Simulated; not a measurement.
# C2N2SH5, a composed functional: a self-consistent calculation at fixed positions

Program: an electronic-structure code (development build), plane waves with its own PAW datasets. The system is an isolated atom, molecule or cluster in a periodic box.

## Input

Lengths are in Å, energies in eV and positions fractional. Keys for the starting density, mixing and convergence are left out.

```yaml
crystal:
  lattice:
    - [14.135758, 0.0, 0.0]
    - [0.0, 11.271751, 0.0]
    - [0.0, 0.0, 11.735497]
  atoms:
    - { symbol: C, position: [0.388233565, 0.499078541, 0.386504498], spin: 1.0 }
    - { symbol: C, position: [0.461332785, 0.503473371, 0.486409478] }
    - { symbol: "N", position: [0.549146886, 0.494381663, 0.459623706] }
    - { symbol: S, position: [0.418456912, 0.518653987, 0.634136669] }
    - { symbol: "N", position: [0.625729785, 0.516385661, 0.540647308] }
    - { symbol: H, position: [0.382460763, 0.407538482, 0.365863331] }
    - { symbol: H, position: [0.317572783, 0.538316654, 0.413244668] }
    - { symbol: H, position: [0.333045651, 0.585257783, 0.601071191] }
    - { symbol: H, position: [0.682427217, 0.52956029, 0.504148154] }
    - { symbol: H, position: [0.608771026, 0.592461518, 0.585669916] }
kpoints:
  mp_grid: { grid: [1, 1, 1], shift: [0.0, 0.0, 0.0] }
magnetization:
  spin_polarized: true
scf:
  occupations: { method: gaussian, width: 0.053 }
hamiltonian:
  pseudopotentials: { kind: paw }
  xc:
    exchange: { pbe: { weight: 1.0, kappa: 0.714, mu: 0.1905 } }
    correlation: { pbe: { weight: 1.0, beta: 0.066 } }
basis:
  ecutwfc: 420
```

## Result

- Free energy: -2233.3698 eV per cell, -223.3370 eV per atom (its zero depends on the PAW datasets)
- Energy extrapolated to zero smearing: -2233.3698 eV per cell
- Valence electrons: 29
- k-points at the start of the run: 1
- Spin: collinear
- Total spin moment of the cell: about 1.0 μB

Electrons near each atom are the smooth valence density's integral over a sphere (radii in Å: C 1.06, N 1.02, S 1.32, H 0.66). The spheres may overlap, only waves up to 11 Å⁻¹ are summed, and the values aren't ionic charges. The spin moments are the program's own, from other spheres that don't overlap.

| Atom | Electrons | Spin moment, μB |
|---|---|---|
| C 1 | 4.14 | 0.16 |
| C 2 | 4.59 | -0.01 |
| N 3 | 5.34 | 0.05 |
| S 4 | 5.47 | 0.01 |
| N 5 | 5.49 | 0.01 |
| H 6 | 0.89 | 0.00 |
| H 7 | 0.81 | 0.00 |
| H 8 | 0.64 | 0.00 |
| H 9 | 1.16 | 0.00 |
| H 10 | 0.93 | 0.00 |

Long-wave Fourier components of the smooth valence density, as its integral over the cell times exp(-iG·r), in electrons:

| h k l | d, Å | Re | Im |
|---|---|---|---|
| 1 0 0 | 14.136 | -22.8 | -2.16 |
| 0 0 1 | 11.736 | -23.9 | 1.22 |
| 0 1 0 | 11.272 | -27.3 | 1.80 |
| 1 0 1 | 9.029 | 17.9 | -0.71 |
| 1 0 -1 | 9.029 | 19.7 | 1.22 |
| 1 1 0 | 8.813 | 21.4 | 0.67 |
| 1 -1 0 | 8.813 | 21.6 | 3.02 |
| 0 1 1 | 8.129 | 21.2 | -2.50 |
| 0 1 -1 | 8.129 | 23.9 | -0.47 |
| 2 0 0 | 7.068 | 9.00 | 3.05 |
| 1 1 1 | 7.047 | -15.7 | 1.99 |
| 1 1 -1 | 7.047 | -19.5 | -0.29 |
| 1 -1 1 | 7.047 | -18.2 | -0.57 |
| 1 -1 -1 | 7.047 | -17.8 | -1.52 |

This state isn't known to be the ground state.
